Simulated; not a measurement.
# LiS2Rb2, B3LYP: a self-consistent calculation at fixed positions

Program: an electronic-structure code (development build), plane waves with its own PAW datasets. The cell is a crystal's, with a point defect. It was generated, and needn't be a real material.

## Input

Lengths are in Å, energies in eV and positions fractional. Keys for the starting density, mixing and convergence are left out.

```yaml
crystal:
  lattice:
    - [4.350974, 0.00437, 0.007476]
    - [0.00437, 4.426218, 0.015955]
    - [0.01226, 0.026164, 7.273507]
  atoms:
    - { symbol: Li, position: [0.989627, 0.011303, 0.999011] }
    - { symbol: S, position: [0.05082, 0.555814, 0.153061] }
    - { symbol: S, position: [0.522554, 0.983025, 0.775966] }
    - { symbol: Rb, position: [0.091042, 0.474751, 0.629673] }
    - { symbol: Rb, position: [0.518336, 0.064253, 0.338196] }
kpoints:
  mp_grid: { grid: [3, 2, 2], shift: [0, 0, 0] }
magnetization:
  spin_polarized: false
scf:
  occupations: { method: fermi_dirac, width: 0.0208 }
hamiltonian:
  pseudopotentials: { kind: paw }
  xc: b3lyp
basis:
  ecutwfc: 420
```

## Result

The hybrid ran on the mesh above. Its free energy and density were then corrected to a 4×4×3 mesh, by adding the change that a BLYP run showed between the two meshes.

- Free energy: -8581.0759 eV per cell, -1716.2152 eV per atom (its zero depends on the PAW datasets)
- Valence electrons: 33
- k-points at the start of the run: 8
- Spin: not polarised

Electrons near each atom are the smooth valence density's integral over a sphere (radii in Å: Li 1.40, S 1.32, Rb 1.40). The spheres may overlap, only waves up to 11 Å⁻¹ are summed, and the values aren't ionic charges.

| Atom | Electrons |
|---|---|
| Li 1 | 2.70 |
| S 2 | 5.21 |
| S 3 | 5.19 |
| Rb 4 | 7.49 |
| Rb 5 | 7.49 |

Long-wave Fourier components of the smooth valence density, as its integral over the cell times exp(-iG·r), in electrons:

| h k l | d, Å | Re | Im |
|---|---|---|---|
| 0 0 1 | 7.273 | -2.53 | 0.01 |
| 0 1 0 | 4.426 | 1.99 | -1.49 |
| 1 0 0 | 4.351 | 1.13 | -3.14 |
| 0 1 1 | 3.793 | 1.16 | 0.92 |
| 0 1 -1 | 3.769 | 2.14 | 3.71 |
| 1 0 1 | 3.740 | 4.26 | 2.44 |
| 1 0 -1 | 3.728 | 2.06 | 0.03 |
| 0 0 2 | 3.637 | -5.23 | -2.74 |
| 1 1 0 | 3.106 | -11.0 | 5.79 |
| 1 -1 0 | 3.100 | -11.1 | 2.48 |
| 1 1 1 | 2.864 | 6.38 | -1.77 |
| 1 -1 -1 | 2.854 | 7.57 | -1.75 |
| 1 -1 1 | 2.849 | 0.64 | -0.21 |
| 1 1 -1 | 2.849 | 2.98 | -0.71 |

This state isn't known to be the ground state.
